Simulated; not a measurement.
# Pb3Li8, a composed functional: a self-consistent calculation at fixed positions

Program: an electronic-structure code (development build), plane waves with its own PAW datasets. The cell is strained, with displaced atoms. It was generated, and needn't be a real material.

## Input

Lengths are in Å, energies in eV and positions fractional. Keys for the starting density, mixing and convergence are left out.

```yaml
crystal:
  lattice:
    - [4.631712, 0.039525, 0.011407]
    - [-2.281627, 3.977098, -0.113517]
    - [-2.278829, 1.032938, 10.267465]
  atoms:
    - { symbol: Pb, position: [0.017394, 0.990703, 0.007016] }
    - { symbol: Li, position: [0.225373, 0.700854, 0.808788] }
    - { symbol: Li, position: [0.733867, 0.244601, 0.207443] }
    - { symbol: Li, position: [0.329511, 0.614004, 0.09246] }
    - { symbol: Li, position: [0.637017, 0.377911, 0.892841] }
    - { symbol: Li, position: [0.100928, 0.908884, 0.288253] }
    - { symbol: Li, position: [0.963276, 0.103526, 0.721776] }
    - { symbol: Pb, position: [0.499573, 0.53354, 0.357071] }
    - { symbol: Pb, position: [0.582619, 0.462946, 0.649635] }
    - { symbol: Li, position: [0.21037, 0.783902, 0.574086] }
    - { symbol: Li, position: [0.784147, 0.189588, 0.440152] }
kpoints:
  mp_grid: { grid: [5, 5, 2], shift: [0.5, 0.0, 0.0] }
magnetization:
  spin_polarized: false
scf:
  occupations: { method: cold, width: 0.0517 }
  lower_state_search: "off"
hamiltonian:
  pseudopotentials: { kind: paw }
  xc: { exchange: slater, correlation: lda }
basis:
  ecutwfc: 420
```

## Result

- Free energy: -36423.6562 eV per cell, -3311.2415 eV per atom (its zero depends on the PAW datasets)
- Energy extrapolated to zero smearing: -36423.6571 eV per cell
- Valence electrons: 66
- k-points at the start of the run: 26
- Spin: not polarised

Electrons near each atom are the smooth valence density's integral over a sphere (radii in Å: Pb 1.40, Li 1.40). The spheres may overlap, only waves up to 11 Å⁻¹ are summed, and the values aren't ionic charges.

| Atom | Electrons |
|---|---|
| Pb 1 | 12.16 |
| Li 2 | 2.67 |
| Li 3 | 2.64 |
| Li 4 | 2.79 |
| Li 5 | 2.83 |
| Li 6 | 2.86 |
| Li 7 | 2.85 |
| Pb 8 | 12.25 |
| Pb 9 | 12.26 |
| Li 10 | 2.77 |
| Li 11 | 2.85 |

Long-wave Fourier components of the smooth valence density, as its integral over the cell times exp(-iG·r), in electrons:

| h k l | d, Å | Re | Im |
|---|---|---|---|
| 0 0 1 | 10.298 | -2.79 | 0.15 |
| 0 0 2 | 5.149 | 1.58 | -0.20 |
| 1 0 0 | 3.991 | -5.84 | 2.68 |
| 0 1 0 | 3.987 | -8.09 | 0.12 |
| 1 -1 -1 | 3.928 | -5.43 | 2.47 |
| 1 0 -1 | 3.927 | 18.7 | -5.22 |
| 1 -1 0 | 3.881 | 19.1 | -6.02 |
| 0 1 1 | 3.815 | 17.5 | -0.81 |
| 0 1 -1 | 3.627 | 13.4 | 2.18 |
| 1 0 1 | 3.545 | 13.6 | -2.91 |
| 1 -1 -2 | 3.490 | 7.66 | -0.94 |
| 0 0 3 | 3.433 | 21.2 | -1.88 |
| 1 0 -2 | 3.414 | 8.23 | 0.21 |
| 1 -1 1 | 3.393 | 5.97 | -0.26 |

This state isn't known to be the ground state.
